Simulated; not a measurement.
# Sc8, a composed functional: a self-consistent calculation at fixed positions

Program: an electronic-structure code (development build), plane waves with its own PAW datasets. The cell is strained, with displaced atoms. It was generated, and needn't be a real material.

## Input

Lengths are in Å, energies in eV and positions fractional. Keys for the starting density, mixing and convergence are left out.

```yaml
crystal:
  lattice:
    - [4.913837, 2.828893, 0.27342]
    - [-3.213518, 5.549752, -0.162583]
    - [0.283845, 0.01365, 5.12189]
  atoms:
    - { symbol: Sc, position: [0.164898, 0.205044, 0.283242] }
    - { symbol: Sc, position: [0.154881, 0.783771, 0.196444] }
    - { symbol: Sc, position: [0.662788, 0.022416, 0.30833] }
    - { symbol: Sc, position: [0.701877, 0.473935, 0.256056] }
    - { symbol: Sc, position: [0.367999, 0.994059, 0.769905] }
    - { symbol: Sc, position: [0.311612, 0.538294, 0.739773] }
    - { symbol: Sc, position: [0.818447, 0.208198, 0.734998] }
    - { symbol: Sc, position: [0.804151, 0.745382, 0.784778] }
kpoints:
  mp_grid: { grid: [2, 2, 2], shift: [0, 0, 0] }
magnetization:
  spin_polarized: false
scf:
  occupations: { method: fermi_dirac, width: 0.0894 }
hamiltonian:
  pseudopotentials: { kind: paw }
  xc:
    exchange: hjs_pbesol
    correlation: pbesol
    exx: { coeff: 0.337, omega: 0.195 }
basis:
  ecutwfc: 420
```

## Result

The hybrid ran on the mesh above. Its free energy and density were then corrected to a 3×3×4 mesh, by adding the change that a PBEsol run showed between the two meshes.

- Free energy: -16967.1300 eV per cell, -2120.8913 eV per atom (its zero depends on the PAW datasets)
- Valence electrons: 88
- k-points at the start of the run: 8
- Spin: not polarised

Electrons near each atom are the smooth valence density's integral over a sphere (radii in Å: Sc 1.40). The spheres may overlap, only waves up to 11 Å⁻¹ are summed, and the values aren't ionic charges.

| Atom | Electrons |
|---|---|
| Sc 1 | 9.55 |
| Sc 2 | 9.56 |
| Sc 3 | 9.65 |
| Sc 4 | 9.42 |
| Sc 5 | 9.64 |
| Sc 6 | 9.43 |
| Sc 7 | 9.58 |
| Sc 8 | 9.50 |

Long-wave Fourier components of the smooth valence density, as its integral over the cell times exp(-iG·r), in electrons:

| h k l | d, Å | Re | Im |
|---|---|---|---|
| 0 1 0 | 6.407 | 7.27 | 0.24 |
| 1 0 0 | 5.650 | -0.47 | 2.87 |
| 0 0 1 | 5.099 | -0.83 | 0.95 |
| 1 1 0 | 4.240 | 2.24 | -1.16 |
| 1 -1 0 | 4.235 | -5.06 | -1.07 |
| 0 1 -1 | 4.092 | 3.60 | 8.24 |
| 1 0 1 | 3.983 | 1.61 | -7.17 |
| 0 1 1 | 3.895 | -5.83 | 5.56 |
| 1 0 -1 | 3.614 | 2.11 | 1.31 |
| 1 -1 1 | 3.443 | -9.01 | -7.55 |
| 1 1 1 | 3.325 | -2.91 | -2.48 |
| 0 2 0 | 3.203 | 1.11 | -6.69 |
| 1 1 -1 | 3.199 | 4.90 | 1.36 |
| 1 -1 -1 | 3.100 | 7.85 | -3.75 |

This state isn't known to be the ground state.
